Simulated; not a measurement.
# SrAg, r2SCAN: a self-consistent calculation at fixed positions

Program: an electronic-structure code (development build), plane waves with its own PAW datasets. The cell is a known structure type with other elements put in, then strained and with its atoms displaced. It was generated, and needn't be a real material.

## Input

Lengths are in Å, energies in eV and positions fractional. Keys for the starting density, mixing and convergence are left out.

```yaml
crystal:
  lattice:
    - [3.757488, -0.008129, 0.006522]
    - [-0.008129, 3.764761, 0.005761]
    - [0.006522, 0.005761, 3.761896]
  atoms:
    - { symbol: Sr, position: [0.030222, 0.041739, 0.026747] }
    - { symbol: Ag, position: [0.505526, 0.506754, 0.513734] }
kpoints:
  mp_grid: { grid: [5, 5, 5], shift: [0.5, 0.0, 0.0] }
magnetization:
  spin_polarized: false
scf:
  occupations: { method: methfessel_paxton, width: 0.075 }
  lower_state_search: "off"
hamiltonian:
  pseudopotentials: { kind: paw }
  xc: r2scan
basis:
  ecutwfc: 500
```

## Result

- Free energy: -11159.3858 eV per cell, -5579.6929 eV per atom (its zero depends on the PAW datasets)
- Energy extrapolated to zero smearing: -11159.3847 eV per cell
- Valence electrons: 29
- k-points at the start of the run: 63
- Spin: not polarised

Electrons near each atom are the smooth valence density's integral over a sphere (radii in Å: Sr 1.40, Ag 1.40). The spheres may overlap, only waves up to 11 Å⁻¹ are summed, and the values aren't ionic charges.

| Atom | Electrons |
|---|---|
| Sr 1 | 8.08 |
| Ag 2 | 18.11 |

Long-wave Fourier components of the smooth valence density, as its integral over the cell times exp(-iG·r), in electrons:

| h k l | d, Å | Re | Im |
|---|---|---|---|
| 0 1 0 | 3.765 | -8.96 | -0.89 |
| 0 0 1 | 3.762 | -8.81 | 0.28 |
| 1 0 0 | 3.757 | -8.86 | -0.59 |
| 1 -1 0 | 2.665 | 15.4 | 0.37 |
| 0 1 1 | 2.665 | 15.0 | -3.11 |
| 1 0 1 | 2.663 | 15.1 | -2.76 |
| 0 1 -1 | 2.657 | 15.4 | 0.14 |
| 1 0 -1 | 2.654 | 15.3 | 0.51 |
| 1 1 0 | 2.654 | 14.9 | -2.59 |
| 1 -1 1 | 2.175 | -6.36 | 0.45 |
| 1 -1 -1 | 2.175 | -6.41 | -0.18 |
| 1 1 1 | 2.173 | -6.77 | -0.17 |
| 1 1 -1 | 2.164 | -6.46 | -0.88 |
| 0 2 0 | 1.882 | 9.30 | -1.61 |

This state isn't known to be the ground state.
